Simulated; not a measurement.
# RuFe, PBE: a self-consistent calculation at fixed positions

Program: an electronic-structure code (development build), plane waves with its own PAW datasets. The cell is a known structure type with other elements put in, then strained and with its atoms displaced. It was generated, and needn't be a real material.

## Input

Lengths are in Å, energies in eV and positions fractional. Keys for the starting density, mixing and convergence are left out.

```yaml
crystal:
  lattice:
    - [2.830155, -0.035556, 0.00767]
    - [-0.035556, 3.110299, -0.10463]
    - [0.00767, -0.10463, 2.968783]
  atoms:
    - { symbol: Ru, position: [0.516222, 0.496894, 0.504834] }
    - { symbol: Fe, position: [0.981397, 0.999623, 0.003892] }
kpoints:
  mp_grid: { grid: [6, 6, 6], shift: [0.0, 0.0, 0.5] }
magnetization:
  spin_polarized: false
scf:
  occupations: { method: fermi_dirac }
  lower_state_search: "off"
hamiltonian:
  pseudopotentials: { kind: paw }
  xc: pbe
basis:
  ecutwfc: 420
```

## Result

- Free energy: -10358.2208 eV per cell, -5179.1104 eV per atom (its zero depends on the PAW datasets)
- Energy extrapolated to zero smearing: -10358.1332 eV per cell
- Valence electrons: 32
- k-points at the start of the run: 108
- Spin: not polarised

Electrons near each atom are the smooth valence density's integral over a sphere (radii in Å: Ru 1.40, Fe 1.40). The spheres may overlap, only waves up to 11 Å⁻¹ are summed, and the values aren't ionic charges.

| Atom | Electrons |
|---|---|
| Ru 1 | 15.26 |
| Fe 2 | 16.02 |

Long-wave Fourier components of the smooth valence density, as its integral over the cell times exp(-iG·r), in electrons:

| h k l | d, Å | Re | Im |
|---|---|---|---|
| 0 1 0 | 3.104 | 1.74 | -0.17 |
| 0 0 1 | 2.964 | 1.85 | 0.01 |
| 1 0 0 | 2.829 | 1.93 | 2.24 |
| 0 1 -1 | 2.221 | 16.0 | 0.58 |
| 1 -1 0 | 2.116 | 15.0 | 0.25 |
| 0 1 1 | 2.074 | 14.7 | -0.26 |
| 1 1 0 | 2.067 | 14.6 | 0.53 |
| 1 0 1 | 2.051 | 14.4 | 0.01 |
| 1 0 -1 | 2.042 | 14.3 | 0.78 |
| 1 -1 1 | 1.764 | 2.78 | 1.35 |
| 1 1 -1 | 1.730 | 2.70 | 1.25 |
| 1 -1 -1 | 1.683 | 2.73 | 1.32 |
| 1 1 1 | 1.662 | 2.78 | 1.09 |
| 0 2 0 | 1.552 | 9.58 | 0.16 |

This state isn't known to be the ground state.
